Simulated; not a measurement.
# Ag2EuSi2, a composed functional: a self-consistent calculation at fixed positions

Program: an electronic-structure code (development build), plane waves with its own PAW datasets. The cell is disordered. It was generated, and needn't be a real material.

## Input

Lengths are in Å, energies in eV and positions fractional. Keys for the starting density, mixing and convergence are left out.

```yaml
crystal:
  lattice:
    - [5.558646, -0.550347, 0.281963]
    - [1.037255, 4.114961, 0.439326]
    - [0.501962, -0.139856, 4.550968]
  atoms:
    - { symbol: Ag, position: [0.602196, 0.316416, 0.874991] }
    - { symbol: Ag, position: [0.100003, 0.341592, 0.705438] }
    - { symbol: Eu, position: [0.254338, 0.851223, 0.210244] }
    - { symbol: Si, position: [0.658997, 0.832533, 0.541623] }
    - { symbol: Si, position: [0.884267, 0.429536, 0.240032] }
kpoints:
  mp_grid: { grid: [4, 4, 4], shift: [0.5, 0.0, 0.5] }
magnetization:
  spin_polarized: false
scf:
  occupations: { method: fermi_dirac }
  lower_state_search: "off"
hamiltonian:
  pseudopotentials: { kind: paw }
  xc: { exchange: { b88: 0.74, rpw86: 0.26 }, correlation: lda }
basis:
  ecutwfc: 420
```

## Result

- Free energy: -25518.6970 eV per cell, -5103.7394 eV per atom (its zero depends on the PAW datasets)
- Energy extrapolated to zero smearing: -25518.5003 eV per cell
- Valence electrons: 63
- k-points at the start of the run: 32
- Spin: not polarised

Electrons near each atom are the smooth valence density's integral over a sphere (radii in Å: Ag 1.40, Eu 1.40, Si 1.40). The spheres may overlap, only waves up to 11 Å⁻¹ are summed, and the values aren't ionic charges.

| Atom | Electrons |
|---|---|
| Ag 1 | 18.20 |
| Ag 2 | 18.20 |
| Eu 3 | 14.83 |
| Si 4 | 3.28 |
| Si 5 | 3.41 |

Long-wave Fourier components of the smooth valence density, as the integral over the cell of the density times exp(-iG·r), in electrons:

| h k l | d, Å | Re | Im |
|---|---|---|---|
| 1 0 0 | 5.466 | 0.30 | -9.49 |
| 0 0 1 | 4.507 | 7.78 | 12.0 |
| 0 1 0 | 4.204 | -8.07 | -15.9 |
| 1 0 1 | 3.764 | -18.7 | 5.99 |
| 1 1 0 | 3.580 | 5.48 | -6.59 |
| 1 0 -1 | 3.247 | -2.35 | 2.41 |
| 0 1 1 | 3.199 | 25.3 | -19.8 |
| 1 -1 0 | 3.130 | -11.0 | -4.55 |
| 1 1 1 | 3.057 | 7.29 | -6.66 |
| 0 1 -1 | 2.963 | -25.9 | 10.3 |
| 2 0 0 | 2.733 | -1.98 | -21.9 |
| 1 -1 1 | 2.606 | -12.0 | -6.40 |
| 1 1 -1 | 2.604 | 17.8 | 13.2 |
| 1 -1 -1 | 2.537 | 4.00 | -18.2 |

This state isn't known to be the ground state. Spin polarisation was switched off, and a magnetic state may lie much lower.
